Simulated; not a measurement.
# Ge2, PBE0: a self-consistent calculation at fixed positions

Program: an electronic-structure code (development build), plane waves with its own PAW datasets. The cell is a known structure type with other elements put in, then strained and with its atoms displaced. It was generated, and needn't be a real material.

## Input

Lengths are in Å, energies in eV and positions fractional. Keys for the starting density, mixing and convergence are left out.

```yaml
crystal:
  lattice:
    - [-0.004578, 3.632366, 0.004017]
    - [3.622122, -0.004578, 0.001507]
    - [1.807589, 1.810741, -2.863055]
  atoms:
    - { symbol: Ge, position: [0.454329, 0.425141, 0.158725] }
    - { symbol: Ge, position: [0.94622, 0.996432, 0.997431] }
kpoints:
  mp_grid: { grid: [4, 4, 4], shift: [0, 0, 0] }
magnetization:
  spin_polarized: false
scf:
  occupations: { method: cold, width: 0.0492 }
hamiltonian:
  pseudopotentials: { kind: paw }
  xc: pbe0
basis:
  ecutwfc: 420
```

## Result

The hybrid ran on the mesh above. Its free energy and density were then corrected to a 6×6×6 mesh, by adding the change that a PBE run showed between the two meshes.

- Free energy: -8590.6887 eV per cell, -4295.3443 eV per atom (its zero depends on the PAW datasets)
- Valence electrons: 28
- k-points at the start of the run: 36
- Spin: not polarised

Electrons near each atom are the smooth valence density's integral over a sphere (radii in Å: Ge 1.40). The spheres may overlap, only waves up to 11 Å⁻¹ are summed, and the values aren't ionic charges.

| Atom | Electrons |
|---|---|
| Ge 1 | 13.02 |
| Ge 2 | 13.02 |

Long-wave Fourier components of the smooth valence density, as its integral over the cell times exp(-iG·r), in electrons:

| h k l | d, Å | Re | Im |
|---|---|---|---|
| 1 0 0 | 3.071 | -0.16 | 0.48 |
| 1 0 1 | 3.065 | 1.77 | 9.80 |
| 0 1 0 | 3.063 | 1.06 | -4.22 |
| 0 1 1 | 3.061 | 1.32 | 5.30 |
| 0 0 1 | 2.866 | 14.5 | -7.72 |
| 1 -1 0 | 2.568 | 17.0 | 1.12 |
| 1 1 1 | 2.562 | 16.6 | 1.14 |
| 1 -1 -1 | 1.913 | 11.5 | 7.15 |
| 1 1 0 | 1.912 | 11.6 | 7.25 |
| 1 -1 1 | 1.912 | 9.31 | -4.20 |
| 1 1 2 | 1.908 | 8.77 | -3.94 |
| 2 0 1 | 1.816 | 11.3 | 1.53 |
| 0 2 1 | 1.811 | 13.3 | 0.03 |
| 1 0 -1 | 1.692 | 4.09 | -3.95 |

This state isn't known to be the ground state.
